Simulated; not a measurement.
# ThAs, a composed functional: a self-consistent calculation at fixed positions

Program: an electronic-structure code (development build), plane waves with its own PAW datasets. The cell matches entry 9008741 of the Crystallography Open Database, at 0.987 times its volume per atom.

## Input

Lengths are in Å, energies in eV and positions fractional. Keys for the starting density, mixing and convergence are left out.

```yaml
crystal:
  lattice:
    - [0.0, 2.973136, 2.973136]
    - [2.973136, 0.0, 2.973136]
    - [2.973136, 2.973136, 0.0]
  atoms:
    - { symbol: Th, position: [0.0, 0.0, 0.0] }
    - { symbol: As, position: [0.5, 0.5, 0.5] }
kpoints:
  mp_grid: { grid: [5, 5, 5], shift: [0.0, 0.0, 0.0] }
magnetization:
  spin_polarized: false
scf:
  occupations: { method: tetrahedron }
  lower_state_search: "off"
hamiltonian:
  pseudopotentials: { kind: paw }
  xc: { exchange: { pbe: 0.82, rpbe: 0.18 }, correlation: pbe }
basis:
  ecutwfc: 420
```

## Result

- Free energy: -18096.9255 eV per cell, -9048.4628 eV per atom (its zero depends on the PAW datasets)
- Valence electrons: 27
- k-points at the start of the run: 10
- Spin: not polarised

Electrons near each atom are the smooth valence density's integral over a sphere (radii in Å: Th 1.40, As 1.40). The spheres may overlap, only waves up to 11 Å⁻¹ are summed, and the values aren't ionic charges.

| Atom | Electrons |
|---|---|
| Th 1 | 8.55 |
| As 2 | 14.39 |

Long-wave Fourier components of the smooth valence density, as its integral over the cell times exp(-iG·r), in electrons:

| h k l | d, Å | Re | Im |
|---|---|---|---|
| 0 0 1 | 3.433 | -6.14 | 0.00 |
| 0 1 0 | 3.433 | -6.14 | 0.00 |
| 1 0 0 | 3.433 | -6.14 | 0.00 |
| 1 1 1 | 3.433 | -6.14 | 0.00 |
| 0 1 1 | 2.973 | 13.7 | 0.00 |
| 1 0 1 | 2.973 | 13.7 | 0.00 |
| 1 1 0 | 2.973 | 13.7 | 0.00 |
| 1 2 1 | 2.102 | 8.83 | 0.00 |
| 2 1 1 | 2.102 | 8.83 | 0.00 |
| 0 1 -1 | 2.102 | 8.83 | 0.00 |
| 1 0 -1 | 2.102 | 8.83 | 0.00 |
| 1 1 2 | 2.102 | 8.83 | 0.00 |
| 1 -1 0 | 2.102 | 8.83 | 0.00 |
| 0 1 2 | 1.793 | -5.77 | 0.00 |

This state isn't known to be the ground state.
